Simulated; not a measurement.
# OH2, r2SCAN: a self-consistent calculation at fixed positions

Program: an electronic-structure code (development build), plane waves with its own PAW datasets. The system is an isolated atom, molecule or cluster in a periodic box.

## Input

Lengths are in Å, energies in eV and positions fractional. Keys for the starting density, mixing and convergence are left out.

```yaml
crystal:
  lattice:
    - [9.388151, 0.0, 0.0]
    - [0.0, 9.519407, 0.0]
    - [0.0, 0.0, 9.372043]
  atoms:
    - { symbol: O, position: [0.51376716, 0.466537226, 0.547405153] }
    - { symbol: H, position: [0.451818267, 0.554411538, 0.529540158] }
    - { symbol: H, position: [0.548181733, 0.445588462, 0.452594847] }
kpoints:
  mp_grid: { grid: [1, 1, 1], shift: [0.0, 0.0, 0.0] }
magnetization:
  spin_polarized: true
scf:
  occupations: { method: fermi_dirac, width: 0.0158 }
hamiltonian:
  pseudopotentials: { kind: paw }
  xc: r2scan
total_charge: 1
basis:
  ecutwfc: 500
```

## Result

- Free energy: -590.0772 eV per cell, -196.6924 eV per atom (its zero depends on the PAW datasets)
- Energy extrapolated to zero smearing: -590.0772 eV per cell
- Valence electrons: 7
- k-points at the start of the run: 1
- Spin: collinear
- Total spin moment of the cell: about 1.0 μB

Electrons near each atom are the smooth valence density's integral over a sphere (radii in Å: O 0.95, H 0.66). The spheres may overlap, only waves up to 11 Å⁻¹ are summed, and the values aren't ionic charges. The spin moments are the program's own, from other spheres that don't overlap.

| Atom | Electrons | Spin moment, μB |
|---|---|---|
| O 1 | 5.57 | 0.35 |
| H 2 | 0.84 | -0.01 |
| H 3 | 1.01 | -0.01 |

Long-wave Fourier components of the smooth valence density, as its integral over the cell times exp(-iG·r), in electrons:

| h k l | d, Å | Re | Im |
|---|---|---|---|
| 0 1 0 | 9.519 | -6.60 | -1.20 |
| 1 0 0 | 9.388 | -6.72 | 0.50 |
| 0 0 1 | 9.372 | -6.48 | 1.62 |
| 1 1 0 | 6.684 | 6.54 | 0.69 |
| 1 -1 0 | 6.684 | 6.13 | -1.62 |
| 0 1 1 | 6.678 | 6.39 | -0.43 |
| 0 1 -1 | 6.678 | 5.84 | 2.64 |
| 1 0 1 | 6.633 | 6.15 | -2.03 |
| 1 0 -1 | 6.633 | 6.30 | 1.11 |
| 1 1 1 | 5.442 | -6.26 | 0.88 |
| 1 1 -1 | 5.442 | -5.86 | -2.15 |
| 1 -1 1 | 5.442 | -5.34 | 2.94 |
| 1 -1 -1 | 5.442 | -6.02 | 0.04 |
| 0 2 0 | 4.760 | 5.53 | 2.13 |

This state isn't known to be the ground state.
